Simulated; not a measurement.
# C2SH6, a composed functional: a self-consistent calculation at fixed positions

Program: an electronic-structure code (development build), plane waves with its own PAW datasets. The system is an isolated atom, molecule or cluster in a periodic box.

## Input

Lengths are in Å, energies in eV and positions fractional. Keys for the starting density, mixing and convergence are left out.

```yaml
crystal:
  lattice:
    - [11.766397, 0.0, 0.0]
    - [0.0, 13.355028, 0.0]
    - [0.0, 0.0, 13.245489]
  atoms:
    - { symbol: C, position: [0.507620285, 0.438607232, 0.408290451] }
    - { symbol: S, position: [0.533906271, 0.446813882, 0.533984807] }
    - { symbol: C, position: [0.510984576, 0.586069306, 0.552179457] }
    - { symbol: H, position: [0.552725161, 0.504858506, 0.371826381] }
    - { symbol: H, position: [0.537771092, 0.368776632, 0.378734395] }
    - { symbol: H, position: [0.418566703, 0.442537988, 0.384253178] }
    - { symbol: H, position: [0.490422908, 0.611356295, 0.628173619] }
    - { symbol: H, position: [0.453186436, 0.605567191, 0.500982987] }
    - { symbol: H, position: [0.581433297, 0.631223368, 0.531627297] }
kpoints:
  mp_grid: { grid: [1, 1, 1], shift: [0.0, 0.0, 0.0] }
magnetization:
  spin_polarized: false
scf:
  occupations: { method: fermi_dirac }
  lower_state_search: "off"
hamiltonian:
  pseudopotentials: { kind: paw }
  xc: { exchange: rpw86, correlation: lda }
basis:
  ecutwfc: 420
```

## Result

- Free energy: -1554.0402 eV per cell, -172.6711 eV per atom (its zero depends on the PAW datasets)
- Energy extrapolated to zero smearing: -1554.0402 eV per cell
- Valence electrons: 20
- k-points at the start of the run: 1
- Spin: not polarised

Electrons near each atom are the smooth valence density's integral over a sphere (radii in Å: C 1.06, S 1.32, H 0.66). The spheres may overlap, only waves up to 11 Å⁻¹ are summed, and the values aren't ionic charges.

| Atom | Electrons |
|---|---|
| C 1 | 4.61 |
| S 2 | 5.75 |
| C 3 | 4.58 |
| H 4 | 0.84 |
| H 5 | 0.91 |
| H 6 | 0.89 |
| H 7 | 0.88 |
| H 8 | 1.02 |
| H 9 | 0.93 |

Long-wave Fourier components of the smooth valence density, as its integral over the cell times exp(-iG·r), in electrons:

| h k l | d, Å | Re | Im |
|---|---|---|---|
| 0 1 0 | 13.355 | -17.1 | -0.53 |
| 0 0 1 | 13.245 | -17.3 | -0.67 |
| 1 0 0 | 11.766 | -18.7 | 1.88 |
| 0 1 1 | 9.405 | 12.6 | 0.99 |
| 0 1 -1 | 9.405 | 17.0 | -0.53 |
| 1 1 0 | 8.829 | 16.2 | -1.13 |
| 1 -1 0 | 8.829 | 15.8 | -2.05 |
| 1 0 1 | 8.797 | 15.9 | -1.09 |
| 1 0 -1 | 8.797 | 16.4 | -2.33 |
| 1 1 1 | 7.346 | -11.7 | 0.53 |
| 1 1 -1 | 7.346 | -16.3 | 2.00 |
| 1 -1 1 | 7.346 | -15.6 | 0.97 |
| 1 -1 -1 | 7.346 | -11.8 | 2.31 |
| 0 2 0 | 6.678 | 10.1 | 1.39 |

This state isn't known to be the ground state.
